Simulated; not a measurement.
# HgTm, r2SCAN +U: a self-consistent calculation at fixed positions

Program: an electronic-structure code (development build), plane waves with its own PAW datasets. The cell is a known structure type with other elements put in, at an estimated volume. It was generated, and needn't be a real material.

## Input

Lengths are in Å, energies in eV and positions fractional. Keys for the starting density, mixing and convergence are left out.

```yaml
crystal:
  lattice:
    - [3.664124, 0.0, 0.0]
    - [0.0, 3.664124, 0.0]
    - [0.0, 0.0, 3.664124]
  symmetry: { detect: false, time_reversal: true }
  atoms:
    - { symbol: Hg, position: [0.0, 0.0, 0.0] }
    - { symbol: Tm, position: [0.5, 0.5, 0.5] }
kpoints:
  mp_grid: { grid: [5, 5, 5], shift: [0.5, 0.5, 0.5] }
magnetization:
  spin_polarized: false
scf:
  occupations: { method: fermi_dirac }
hamiltonian:
  pseudopotentials: { kind: paw }
  xc: r2scan
  hubbard:
    projectors: all-electron-ortho-atomic
    sites: [{ species: Hg, l: d, u_eff: 7.57 }]
basis:
  ecutwfc: 500
```

## Result

- Free energy: -26750.6347 eV per cell, -13375.3173 eV per atom (its zero depends on the PAW datasets)
- Energy extrapolated to zero smearing: -26750.4846 eV per cell
- Valence electrons: 43
- k-points at the start of the run: 63
- Spin: not polarised

Electrons near each atom are the smooth valence density's integral over a sphere (radii in Å: Hg 1.40, Tm 1.40). The spheres may overlap, only waves up to 11 Å⁻¹ are summed, and the values aren't ionic charges.

| Atom | Electrons |
|---|---|
| Hg 1 | 18.74 |
| Tm 2 | 20.91 |

Eigenvalues of the Hubbard occupation matrices (for one spin):

- Hg 1 5d: 0.99 0.99 0.99 0.99 0.99

Long-wave Fourier components of the smooth valence density, as its integral over the cell times exp(-iG·r), in electrons:

| h k l | d, Å | Re | Im |
|---|---|---|---|
| 0 0 1 | 3.664 | -2.94 | 0.00 |
| 0 1 0 | 3.664 | -2.94 | 0.00 |
| 1 0 0 | 3.664 | -2.94 | 0.00 |
| 0 1 1 | 2.591 | 25.3 | 0.00 |
| 0 1 -1 | 2.591 | 25.3 | 0.00 |
| 1 0 1 | 2.591 | 25.3 | 0.00 |
| 1 0 -1 | 2.591 | 25.3 | 0.00 |
| 1 1 0 | 2.591 | 25.3 | 0.00 |
| 1 -1 0 | 2.591 | 25.3 | 0.00 |
| 1 1 1 | 2.115 | -4.01 | 0.00 |
| 1 1 -1 | 2.115 | -4.01 | 0.00 |
| 1 -1 1 | 2.115 | -4.01 | 0.00 |
| 1 -1 -1 | 2.115 | -4.01 | 0.00 |
| 0 0 2 | 1.832 | 17.3 | 0.00 |

This state isn't known to be the ground state.
